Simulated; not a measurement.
# Ag2I2, r2SCAN: a self-consistent calculation at fixed positions

Program: an electronic-structure code (development build), plane waves with its own PAW datasets. The cell is a crystal's, with a point defect. It was generated, and needn't be a real material.

## Input

Lengths are in Å, energies in eV and positions fractional. Keys for the starting density, mixing and convergence are left out.

```yaml
crystal:
  lattice:
    - [4.525271, 0.080529, 0.099456]
    - [0.080529, 4.450157, -0.005445]
    - [0.130292, -0.007134, 6.004513]
  atoms:
    - { symbol: Ag, position: [0.524259, 0.068101, 0.261763] }
    - { symbol: I, position: [0.935247, 0.484658, 0.723646] }
    - { symbol: I, position: [0.0264, 0.007797, 0.001039] }
    - { symbol: Ag, position: [0.476747, 0.484643, 0.024284] }
kpoints:
  mp_grid: { grid: [4, 4, 3], shift: [0.5, 0.0, 0.5] }
magnetization:
  spin_polarized: false
scf:
  occupations: { method: fermi_dirac }
  lower_state_search: "off"
hamiltonian:
  pseudopotentials: { kind: paw }
  xc: r2scan
basis:
  ecutwfc: 500
```

## Result

- Free energy: -30260.1468 eV per cell, -7565.0367 eV per atom (its zero depends on the PAW datasets)
- Energy extrapolated to zero smearing: -30260.1307 eV per cell
- Valence electrons: 72
- k-points at the start of the run: 24
- Spin: not polarised

Electrons near each atom are the smooth valence density's integral over a sphere (radii in Å: Ag 1.40, I 1.40). The spheres may overlap, only waves up to 11 Å⁻¹ are summed, and the values aren't ionic charges.

| Atom | Electrons |
|---|---|
| Ag 1 | 18.10 |
| I 2 | 15.24 |
| I 3 | 15.21 |
| Ag 4 | 18.18 |

Long-wave Fourier components of the smooth valence density, as its integral over the cell times exp(-iG·r), in electrons:

| h k l | d, Å | Re | Im |
|---|---|---|---|
| 0 0 1 | 6.000 | 27.6 | -5.15 |
| 1 0 0 | 4.520 | -5.74 | 3.16 |
| 0 1 0 | 4.448 | -1.45 | -9.84 |
| 1 0 1 | 3.688 | -6.07 | 21.9 |
| 0 1 -1 | 3.579 | 3.60 | 20.8 |
| 0 1 1 | 3.567 | -6.32 | -23.4 |
| 1 0 -1 | 3.537 | -0.50 | -31.1 |
| 1 1 0 | 3.229 | 2.88 | 3.03 |
| 1 -1 0 | 3.115 | 0.90 | -7.33 |
| 0 0 2 | 3.000 | 0.01 | -5.56 |
| 1 1 1 | 2.878 | 35.2 | 1.07 |
| 1 1 -1 | 2.810 | 11.3 | 1.15 |
| 1 -1 1 | 2.802 | 23.2 | 0.88 |
| 1 -1 -1 | 2.728 | 23.3 | -0.61 |

This state isn't known to be the ground state.
